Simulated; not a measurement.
# S4Si2, PBE: a self-consistent calculation at fixed positions

Program: an electronic-structure code (development build), plane waves with its own PAW datasets. The cell is strained, with displaced atoms. It was generated, and needn't be a real material.

## Input

Lengths are in Å, energies in eV and positions fractional. Keys for the starting density, mixing and convergence are left out.

```yaml
crystal:
  lattice:
    - [-0.058213, 0.034391, 5.406391]
    - [4.616933, -2.728965, 2.635923]
    - [4.647076, 2.680812, -2.736003]
  atoms:
    - { symbol: S, position: [0.237191, 0.931046, 0.339431] }
    - { symbol: S, position: [0.804225, 0.0798, 0.676618] }
    - { symbol: S, position: [0.382994, 0.297873, 0.967287] }
    - { symbol: S, position: [0.71961, 0.674793, 0.10346] }
    - { symbol: Si, position: [0.293285, 0.959505, 0.002546] }
    - { symbol: Si, position: [0.739534, 0.991742, 0.991243] }
kpoints:
  mp_grid: { grid: [5, 4, 4], shift: [0.5, 0.0, 0.5] }
magnetization:
  spin_polarized: false
scf:
  occupations: { method: fermi_dirac }
  lower_state_search: "off"
hamiltonian:
  pseudopotentials: { kind: paw }
  xc: pbe
basis:
  ecutwfc: 420
```

## Result

- Free energy: -4881.5808 eV per cell, -813.5968 eV per atom (its zero depends on the PAW datasets)
- Energy extrapolated to zero smearing: -4881.5808 eV per cell
- Valence electrons: 32
- k-points at the start of the run: 40
- Spin: not polarised

Electrons near each atom are the smooth valence density's integral over a sphere (radii in Å: S 1.32, Si 1.40). The spheres may overlap, only waves up to 11 Å⁻¹ are summed, and the values aren't ionic charges.

| Atom | Electrons |
|---|---|
| S 1 | 5.39 |
| S 2 | 5.56 |
| S 3 | 5.62 |
| S 4 | 5.87 |
| Si 5 | 4.48 |
| Si 6 | 4.70 |

Long-wave Fourier components of the smooth valence density, as its integral over the cell times exp(-iG·r), in electrons:

| h k l | d, Å | Re | Im |
|---|---|---|---|
| 0 1 0 | 4.714 | 8.95 | 0.15 |
| 1 0 -1 | 4.713 | -1.03 | 0.27 |
| 0 0 1 | 4.672 | 7.86 | -1.41 |
| 0 1 1 | 4.631 | 4.47 | 0.49 |
| 1 1 0 | 4.625 | -0.15 | 0.36 |
| 1 0 0 | 3.860 | -2.52 | 1.05 |
| 1 1 -1 | 3.812 | 0.82 | -0.29 |
| 1 -1 -1 | 2.998 | 8.92 | -0.94 |
| 1 0 -2 | 2.955 | -10.1 | -0.38 |
| 1 1 1 | 2.933 | -9.29 | 3.06 |
| 1 2 0 | 2.932 | 9.40 | -1.59 |
| 0 1 -1 | 2.722 | -4.75 | -0.71 |
| 1 -1 -2 | 2.706 | -0.97 | 0.17 |
| 2 1 -1 | 2.703 | 7.02 | -2.43 |

This state isn't known to be the ground state.
